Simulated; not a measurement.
# Na3F3O3Mo, a composed functional +U: a self-consistent calculation at fixed positions

Program: an electronic-structure code (development build), plane waves with its own PAW datasets. The cell matches entry 1532726 of the Crystallography Open Database, at 1.005 times its volume per atom.

## Input

Lengths are in Å, energies in eV and positions fractional. Keys for the starting density, mixing and convergence are left out.

```yaml
crystal:
  lattice:
    - [0.0, -3.218905, 4.630803]
    - [2.719854, -1.721553, -4.630803]
    - [5.846945, 0.0, 0.0]
  atoms:
    - { symbol: Na, position: [0.2275, 0.455, 0.3175] }
    - { symbol: F, position: [0.8246, 0.9566, 0.6908] }
    - { symbol: F, position: [0.3526, 0.1772, 0.6908] }
    - { symbol: F, position: [0.132, 0.4846, 0.6908] }
    - { symbol: O, position: [0.2542, 0.1548, 0.1533] }
    - { symbol: O, position: [0.6919, 0.9461, 0.1533] }
    - { symbol: O, position: [0.9006, 0.5925, 0.1533] }
    - { symbol: Mo, position: [0.0, 0.0, 0.0] }
    - { symbol: Na, position: [0.7349, 0.4698, 0.7953] }
    - { symbol: Na, position: [0.51, 0.02, 0.47] }
kpoints:
  mp_grid: { grid: [4, 5, 4], shift: [0.5, 0.0, 0.5] }
magnetization:
  spin_polarized: false
scf:
  occupations: { method: fermi_dirac }
  lower_state_search: "off"
hamiltonian:
  pseudopotentials: { kind: paw }
  xc: { exchange: r2scan, correlation: pbe }
  hubbard:
    projectors: all-electron-ortho-atomic
    sites: [{ species: Mo, l: d, u_eff: 2.81 }]
basis:
  ecutwfc: 500
```

## Result

- Free energy: -13574.4923 eV per cell, -1357.4492 eV per atom (its zero depends on the PAW datasets)
- Energy extrapolated to zero smearing: -13574.4923 eV per cell
- Valence electrons: 80
- k-points at the start of the run: 40
- Spin: not polarised

Electrons near each atom are the smooth valence density's integral over a sphere (radii in Å: Na 1.40, F 0.96, O 0.95, Mo 1.40). The spheres may overlap, only waves up to 11 Å⁻¹ are summed, and the values aren't ionic charges.

| Atom | Electrons |
|---|---|
| Na 1 | 8.36 |
| F 2 | 6.78 |
| F 3 | 6.78 |
| F 4 | 6.78 |
| O 5 | 5.78 |
| O 6 | 5.78 |
| O 7 | 5.78 |
| Mo 8 | 13.92 |
| Na 9 | 8.34 |
| Na 10 | 8.39 |

Eigenvalues of the Hubbard occupation matrices (for one spin):

- Mo 8 4d: 0.35 0.37 0.37 0.40 0.40

Long-wave Fourier components of the smooth valence density, as its integral over the cell times exp(-iG·r), in electrons:

| h k l | d, Å | Re | Im |
|---|---|---|---|
| 0 0 1 | 4.856 | 4.16 | 3.47 |
| 1 -1 0 | 4.631 | 8.60 | 0.80 |
| 0 1 1 | 4.631 | 8.60 | 0.80 |
| 1 0 0 | 4.631 | 8.60 | -0.80 |
| 0 1 0 | 4.057 | 8.47 | -8.61 |
| 1 0 1 | 4.057 | 8.47 | 8.61 |
| 1 -1 -1 | 4.057 | 8.47 | -8.61 |
| 1 -1 1 | 2.920 | 20.2 | -5.97 |
| 0 1 2 | 2.920 | 20.2 | -5.97 |
| 1 0 -1 | 2.920 | 20.2 | 5.97 |
| 1 -2 -1 | 2.820 | 14.7 | -1.93 |
| 1 1 1 | 2.820 | 14.7 | -1.93 |
| 2 -1 0 | 2.820 | 14.7 | 1.93 |
| 0 1 -1 | 2.502 | -1.32 | 4.51 |

This state isn't known to be the ground state.
